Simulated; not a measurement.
# Pt18Cs6Sb4, r2SCAN: a self-consistent calculation at fixed positions

Program: an electronic-structure code (development build), plane waves with its own PAW datasets. The cell is a slab in vacuum. It was generated, and needn't be a real material.

## Input

Lengths are in Å, energies in eV and positions fractional. Keys for the starting density, mixing and convergence are left out.

```yaml
crystal:
  lattice:
    - [11.100361, 0.0, 0.0]
    - [1.981372, -6.603045, 0.0]
    - [0.0, 0.0, 26.50129692]
  atoms:
    - { symbol: Pt, position: [0.030651, 0.523121, 0.32349765] }
    - { symbol: Pt, position: [0.373753, 0.864962, 0.51765505] }
    - { symbol: Pt, position: [0.207594, 0.666081, 0.41915212] }
    - { symbol: Pt, position: [0.535882, 0.020809, 0.61414496] }
    - { symbol: Pt, position: [0.177925, 0.214127, 0.41704926] }
    - { symbol: Pt, position: [0.550821, 0.554838, 0.60526639] }
    - { symbol: Pt, position: [0.738179, 0.404405, 0.35624186] }
    - { symbol: Pt, position: [0.102026, 0.72672, 0.55703369] }
    - { symbol: Pt, position: [0.924004, 0.074077, 0.45866305] }
    - { symbol: Pt, position: [0.264307, 0.374116, 0.64227103] }
    - { symbol: Pt, position: [0.743434, 0.911471, 0.35253184] }
    - { symbol: Pt, position: [0.10223, 0.190806, 0.54944134] }
    - { symbol: Pt, position: [0.643765, 0.452844, 0.48017022] }
    - { symbol: Pt, position: [0.012, 0.783132, 0.67146447] }
    - { symbol: Pt, position: [0.477844, 0.300777, 0.38629603] }
    - { symbol: Pt, position: [0.821342, 0.624509, 0.5795094] }
    - { symbol: Pt, position: [0.660165, 0.948263, 0.48084885] }
    - { symbol: Pt, position: [0.988059, 0.267209, 0.67918585] }
    - { symbol: Cs, position: [0.465906, 0.783813, 0.39112077] }
    - { symbol: Cs, position: [0.818536, 0.136049, 0.57600681] }
    - { symbol: Cs, position: [0.920863, 0.579885, 0.44547423] }
    - { symbol: Cs, position: [0.265052, 0.907019, 0.6444082] }
    - { symbol: Sb, position: [0.138167, 0.962846, 0.48309299] }
    - { symbol: Sb, position: [0.472273, 0.271664, 0.67926098] }
    - { symbol: Sb, position: [0.273262, 0.40023, 0.35618306] }
    - { symbol: Sb, position: [0.619131, 0.72282, 0.54669986] }
    - { symbol: Cs, position: [0.027365, 0.017383, 0.32073902] }
    - { symbol: Cs, position: [0.364957, 0.330031, 0.51540438] }
kpoints:
  mp_grid: { grid: [2, 3, 1], shift: [0.0, 0.0, 0.0] }
magnetization:
  spin_polarized: false
scf:
  occupations: { method: fermi_dirac }
  lower_state_search: "off"
hamiltonian:
  pseudopotentials: { kind: paw }
  xc: r2scan
efield:
  axis: 3
  dipole_correction: true
  amplitude: -0.265
basis:
  ecutwfc: 500
```

## Result

- Free energy: -285747.1973 eV per cell, -10205.2570 eV per atom (its zero depends on the PAW datasets)
- Energy extrapolated to zero smearing: -285746.7431 eV per cell
- Valence electrons: 438
- k-points at the start of the run: 4
- Spin: not polarised

Electrons near each atom are the smooth valence density's integral over a sphere (radii in Å: Pt 1.40, Cs 1.40, Sb 1.40). The spheres may overlap, only waves up to 11 Å⁻¹ are summed, and the values aren't ionic charges.

| Atom | Electrons |
|---|---|
| Pt 1 | 16.71 |
| Pt 2 | 16.84 |
| Pt 3 | 17.02 |
| Pt 4 | 16.96 |
| Pt 5 | 16.97 |
| Pt 6 | 17.07 |
| Pt 7 | 16.56 |
| Pt 8 | 16.70 |
| Pt 9 | 16.89 |
| Pt 10 | 16.82 |
| Pt 11 | 16.56 |
| Pt 12 | 16.93 |
| Pt 13 | 16.77 |
| Pt 14 | 16.56 |
| Pt 15 | 16.90 |
| Pt 16 | 16.89 |
| Pt 17 | 16.79 |
| Pt 18 | 16.56 |
| Cs 19 | 6.71 |
| Cs 20 | 6.71 |
| Cs 21 | 6.71 |
| Cs 22 | 6.72 |
| Sb 23 | 13.71 |
| Sb 24 | 13.26 |
| Sb 25 | 13.52 |
| Sb 26 | 13.99 |
| Cs 27 | 6.69 |
| Cs 28 | 6.72 |

Long-wave Fourier components of the smooth valence density, as its integral over the cell times exp(-iG·r), in electrons:

| h k l | d, Å | Re | Im |
|---|---|---|---|
| 0 0 1 | 26.501 | -335 | 8.25 |
| 0 0 2 | 13.251 | 114 | -6.27 |
| 1 0 0 | 10.632 | 15.2 | -16.2 |
| 1 0 1 | 9.867 | 8.69 | 1.21 |
| 1 0 -1 | 9.867 | -12.1 | 19.4 |
| 0 0 3 | 8.834 | 51.6 | -1.07 |
| 1 0 2 | 8.293 | -23.2 | 13.3 |
| 1 0 -2 | 8.293 | -13.4 | -9.66 |
| 1 0 3 | 6.795 | -3.68 | -18.1 |
| 1 0 -3 | 6.795 | 27.1 | -1.40 |
| 0 0 4 | 6.625 | -71.2 | 0.27 |
| 0 1 0 | 6.603 | -9.88 | -9.05 |
| 1 1 0 | 6.510 | -11.3 | 8.70 |
| 0 1 1 | 6.407 | -6.89 | 7.61 |

This state isn't known to be the ground state.
